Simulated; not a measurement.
# Ba2Au4S4, r2SCAN: a self-consistent calculation at fixed positions

Program: an electronic-structure code (development build), plane waves with its own PAW datasets. The cell is a known structure type with other elements put in, at an estimated volume, with no exact symmetry. It was generated, and needn't be a real material.

## Input

Lengths are in Å, energies in eV and positions fractional. Keys for the starting density, mixing and convergence are left out.

```yaml
crystal:
  lattice:
    - [0.02264188, 6.6384432, 0.0055389]
    - [6.58602447, 0.02264188, -0.00504251]
    - [3.30937922, 3.32500011, -6.64665267]
  atoms:
    - { symbol: Ba, position: [0.37333, 0.625678, 0.76014] }
    - { symbol: Ba, position: [0.600166, 0.376154, 0.262853] }
    - { symbol: Au, position: [0.992311, 0.484449, 0.506055] }
    - { symbol: Au, position: [0.499622, 0.995086, 0.996259] }
    - { symbol: Au, position: [0.004168, 0.010403, 0.495764] }
    - { symbol: Au, position: [0.99426, 0.996387, 0.993266] }
    - { symbol: S, position: [0.121274, 0.379628, 0.251811] }
    - { symbol: S, position: [0.386326, 0.140077, 0.720352] }
    - { symbol: S, position: [0.871229, 0.620936, 0.753213] }
    - { symbol: S, position: [0.624778, 0.85917, 0.262279] }
kpoints:
  mp_grid: { grid: [3, 3, 3], shift: [0.5, 0.5, 0.5] }
magnetization:
  spin_polarized: false
scf:
  occupations: { method: fermi_dirac }
  lower_state_search: "off"
hamiltonian:
  pseudopotentials: { kind: paw }
  xc: r2scan
basis:
  ecutwfc: 500
```

## Result

- Free energy: -68216.5571 eV per cell, -6821.6557 eV per atom (its zero depends on the PAW datasets)
- Energy extrapolated to zero smearing: -68216.5571 eV per cell
- Valence electrons: 120
- k-points at the start of the run: 14
- Spin: not polarised

Electrons near each atom are the smooth valence density's integral over a sphere (radii in Å: Ba 1.40, Au 1.40, S 1.32). The spheres may overlap, only waves up to 11 Å⁻¹ are summed, and the values aren't ionic charges.

| Atom | Electrons |
|---|---|
| Ba 1 | 7.29 |
| Ba 2 | 7.30 |
| Au 3 | 17.92 |
| Au 4 | 17.75 |
| Au 5 | 17.88 |
| Au 6 | 17.79 |
| S 7 | 5.53 |
| S 8 | 5.33 |
| S 9 | 5.38 |
| S 10 | 5.36 |

Long-wave Fourier components of the smooth valence density, as its integral over the cell times exp(-iG·r), in electrons:

| h k l | d, Å | Re | Im |
|---|---|---|---|
| 0 0 1 | 6.647 | -1.46 | 1.24 |
| 1 0 0 | 5.943 | 22.3 | 0.46 |
| 1 0 1 | 5.935 | -23.3 | 0.91 |
| 0 1 1 | 5.905 | 23.2 | 4.91 |
| 0 1 0 | 5.898 | 22.4 | -1.72 |
| 1 1 1 | 4.691 | 0.82 | 3.30 |
| 1 -1 0 | 4.659 | 1.20 | 2.01 |
| 1 1 0 | 3.833 | -4.73 | -2.12 |
| 1 1 2 | 3.833 | 4.69 | 0.51 |
| 1 -1 -1 | 3.819 | -4.90 | 1.94 |
| 1 -1 1 | 3.811 | 4.62 | -1.26 |
| 1 0 -1 | 3.688 | -32.1 | -0.61 |
| 1 0 2 | 3.683 | 32.7 | 0.86 |
| 0 1 2 | 3.679 | 33.0 | 0.23 |

This state isn't known to be the ground state.
